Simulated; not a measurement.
# Cd2I2W2, PBE: a self-consistent calculation at fixed positions

Program: an electronic-structure code (development build), plane waves with its own PAW datasets. The cell is a known structure type with other elements put in, then strained and with its atoms displaced. It was generated, and needn't be a real material.

## Input

Lengths are in Å, energies in eV and positions fractional. Keys for the starting density, mixing and convergence are left out.

```yaml
crystal:
  lattice:
    - [4.007179, -0.062142, 0.061455]
    - [-0.062142, 4.004438, -0.047184]
    - [0.127627, -0.097989, 8.676156]
  atoms:
    - { symbol: Cd, position: [0.254171, 0.269603, 0.163984] }
    - { symbol: Cd, position: [0.754262, 0.748928, 0.831804] }
    - { symbol: I, position: [0.256877, 0.253842, 0.659124] }
    - { symbol: I, position: [0.75335, 0.74949, 0.333802] }
    - { symbol: W, position: [0.729066, 0.264269, 0.995884] }
    - { symbol: W, position: [0.253881, 0.750237, 0.002749] }
kpoints:
  mp_grid: { grid: [5, 5, 2], shift: [0.5, 0.5, 0.0] }
magnetization:
  spin_polarized: false
scf:
  occupations: { method: fermi_dirac }
  lower_state_search: "off"
hamiltonian:
  pseudopotentials: { kind: paw }
  xc: pbe
basis:
  ecutwfc: 420
```

## Result

- Free energy: -52293.7499 eV per cell, -8715.6250 eV per atom (its zero depends on the PAW datasets)
- Energy extrapolated to zero smearing: -52293.6488 eV per cell
- Valence electrons: 102
- k-points at the start of the run: 26
- Spin: not polarised

Electrons near each atom are the smooth valence density's integral over a sphere (radii in Å: Cd 1.40, I 1.40, W 1.40). The spheres may overlap, only waves up to 11 Å⁻¹ are summed, and the values aren't ionic charges.

| Atom | Electrons |
|---|---|
| Cd 1 | 19.46 |
| Cd 2 | 19.39 |
| I 3 | 15.04 |
| I 4 | 15.04 |
| W 5 | 12.87 |
| W 6 | 12.85 |

Long-wave Fourier components of the smooth valence density, as its integral over the cell times exp(-iG·r), in electrons:

| h k l | d, Å | Re | Im |
|---|---|---|---|
| 0 0 1 | 8.671 | 28.2 | 0.00 |
| 0 0 2 | 4.336 | -7.44 | -0.77 |
| 1 0 0 | 4.004 | -1.82 | -0.08 |
| 0 1 0 | 4.002 | -3.23 | 0.15 |
| 1 0 1 | 3.677 | -7.65 | 0.06 |
| 0 1 -1 | 3.665 | 3.84 | -1.06 |
| 0 1 1 | 3.603 | -7.08 | 1.46 |
| 1 0 -1 | 3.595 | 5.00 | -0.01 |
| 1 0 2 | 2.986 | -42.9 | -0.31 |
| 0 1 -2 | 2.974 | 40.6 | -2.95 |
| 0 1 2 | 2.909 | -39.5 | 0.10 |
| 1 0 -2 | 2.899 | 39.8 | -2.60 |
| 0 0 3 | 2.890 | 7.40 | 0.44 |
| 1 -1 0 | 2.875 | 31.5 | -0.98 |

This state isn't known to be the ground state.
